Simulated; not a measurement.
# As4H12, LDA: a self-consistent calculation at fixed positions

Program: an electronic-structure code (development build), plane waves with its own PAW datasets. The cell is disordered. It was generated, and needn't be a real material.

## Input

Lengths are in Å, energies in eV and positions fractional. Keys for the starting density, mixing and convergence are left out.

```yaml
crystal:
  lattice:
    - [6.461049, 1.525587, 0.065571]
    - [0.120979, 6.393381, 0.209424]
    - [1.032798, -0.727689, 6.930871]
  atoms:
    - { symbol: As, position: [0.035583, 0.190783, 0.805182] }
    - { symbol: As, position: [0.925212, 0.736406, 0.041954] }
    - { symbol: As, position: [0.490858, 0.512933, 0.92824] }
    - { symbol: As, position: [0.717304, 0.778284, 0.545557] }
    - { symbol: H, position: [0.76945, 0.145669, 0.296679] }
    - { symbol: H, position: [0.330971, 0.377307, 0.598764] }
    - { symbol: H, position: [0.066816, 0.405274, 0.46574] }
    - { symbol: H, position: [0.283981, 0.868566, 0.523613] }
    - { symbol: H, position: [0.674139, 0.235013, 0.581979] }
    - { symbol: H, position: [0.510474, 0.951857, 0.225504] }
    - { symbol: H, position: [0.646521, 0.061647, 0.884693] }
    - { symbol: H, position: [0.272519, 0.802963, 0.247815] }
    - { symbol: H, position: [0.382413, 0.975299, 0.980133] }
    - { symbol: H, position: [0.140026, 0.108313, 0.19704] }
    - { symbol: H, position: [0.442562, 0.269639, 0.321192] }
    - { symbol: H, position: [0.125973, 0.672311, 0.64942] }
kpoints:
  mp_grid: { grid: [3, 3, 3], shift: [0.5, 0.0, 0.0] }
magnetization:
  spin_polarized: false
scf:
  occupations: { method: fermi_dirac }
  lower_state_search: "off"
hamiltonian:
  pseudopotentials: { kind: paw }
  xc: lda
basis:
  ecutwfc: 420
```

## Result

- Free energy: -19252.5753 eV per cell, -1203.2860 eV per atom (its zero depends on the PAW datasets)
- Energy extrapolated to zero smearing: -19252.4237 eV per cell
- Valence electrons: 72
- k-points at the start of the run: 14
- Spin: not polarised

Electrons near each atom are the smooth valence density's integral over a sphere (radii in Å: As 1.40, H 0.66). The spheres may overlap, only waves up to 11 Å⁻¹ are summed, and the values aren't ionic charges.

| Atom | Electrons |
|---|---|
| As 1 | 13.30 |
| As 2 | 13.33 |
| As 3 | 13.33 |
| As 4 | 13.31 |
| H 5 | 0.39 |
| H 6 | 0.40 |
| H 7 | 0.39 |
| H 8 | 0.41 |
| H 9 | 0.39 |
| H 10 | 0.39 |
| H 11 | 0.40 |
| H 12 | 0.40 |
| H 13 | 0.40 |
| H 14 | 0.39 |
| H 15 | 0.40 |
| H 16 | 0.39 |

Long-wave Fourier components of the smooth valence density, as its integral over the cell times exp(-iG·r), in electrons:

| h k l | d, Å | Re | Im |
|---|---|---|---|
| 0 0 1 | 6.948 | 14.5 | 17.1 |
| 1 0 0 | 6.358 | 6.94 | 12.8 |
| 0 1 0 | 6.164 | -4.40 | 13.3 |
| 1 1 0 | 5.144 | -4.66 | -1.22 |
| 1 0 1 | 5.088 | 5.62 | -4.02 |
| 0 1 -1 | 4.870 | -20.0 | 0.10 |
| 0 1 1 | 4.389 | -0.94 | -3.79 |
| 1 0 -1 | 4.374 | 4.74 | -9.27 |
| 1 1 1 | 4.205 | 27.5 | 9.50 |
| 1 1 -1 | 4.067 | 3.29 | -0.63 |
| 1 -1 0 | 3.943 | 29.0 | 4.46 |
| 1 -1 1 | 3.692 | -6.51 | 2.91 |
| 0 0 2 | 3.474 | 16.4 | 3.51 |
| 1 0 2 | 3.263 | 0.71 | 7.94 |

This state isn't known to be the ground state.
